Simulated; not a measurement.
# Zr4Ni2, PBE: a self-consistent calculation at fixed positions

Program: an electronic-structure code (development build), plane waves with its own PAW datasets. The cell matches entry 1539772 of the Crystallography Open Database, at 1.004 times its volume per atom.

## Input

Lengths are in Å, energies in eV and positions fractional. Keys for the starting density, mixing and convergence are left out.

```yaml
crystal:
  lattice:
    - [0.0, 0.0, 5.273532]
    - [3.248636, -3.248636, 2.636766]
    - [3.248636, 3.248636, -2.636766]
  atoms:
    - { symbol: Zr, position: [0.6641, 0.5, 0.8282] }
    - { symbol: Zr, position: [0.1641, 0.1718, 0.5] }
    - { symbol: Zr, position: [0.3359, 0.5, 0.1718] }
    - { symbol: Zr, position: [0.8359, 0.8282, 0.5] }
    - { symbol: Ni, position: [0.25, 0.0, 0.0] }
    - { symbol: Ni, position: [0.75, 0.0, 0.0] }
kpoints:
  mp_grid: { grid: [5, 4, 4], shift: [0.0, 0.0, 0.0] }
magnetization:
  spin_polarized: false
scf:
  occupations: { method: fermi_dirac }
  lower_state_search: "off"
hamiltonian:
  pseudopotentials: { kind: paw }
  xc: pbe
basis:
  ecutwfc: 420
```

## Result

- Free energy: -28416.9145 eV per cell, -4736.1524 eV per atom (its zero depends on the PAW datasets)
- Energy extrapolated to zero smearing: -28416.8051 eV per cell
- Valence electrons: 84
- k-points at the start of the run: 27
- Spin: not polarised

Electrons near each atom are the smooth valence density's integral over a sphere (radii in Å: Zr 1.40, Ni 1.38). The spheres may overlap, only waves up to 11 Å⁻¹ are summed, and the values aren't ionic charges.

| Atom | Electrons |
|---|---|
| Zr 1 | 10.07 |
| Zr 2 | 10.07 |
| Zr 3 | 10.07 |
| Zr 4 | 10.07 |
| Ni 5 | 17.85 |
| Ni 6 | 17.85 |

Long-wave Fourier components of the smooth valence density, as its integral over the cell times exp(-iG·r), in electrons:

| h k l | d, Å | Re | Im |
|---|---|---|---|
| 0 0 1 | 4.594 | 22.5 | 0.00 |
| 0 1 0 | 4.594 | 22.5 | 0.00 |
| 0 1 1 | 3.249 | 16.1 | 0.00 |
| 0 1 -1 | 3.249 | 16.1 | 0.00 |
| 2 1 -1 | 2.637 | -5.50 | 0.00 |
| 1 0 1 | 2.545 | -14.3 | 0.00 |
| 1 0 -2 | 2.545 | 14.3 | 0.00 |
| 1 1 1 | 2.545 | 14.3 | 0.00 |
| 1 1 -2 | 2.545 | -14.3 | 0.00 |
| 1 2 0 | 2.545 | -14.3 | 0.00 |
| 1 2 -1 | 2.545 | 14.3 | 0.00 |
| 1 -1 0 | 2.545 | 14.3 | 0.00 |
| 1 -1 -1 | 2.545 | -14.3 | 0.00 |
| 0 0 2 | 2.297 | 26.7 | 0.00 |

This state isn't known to be the ground state.
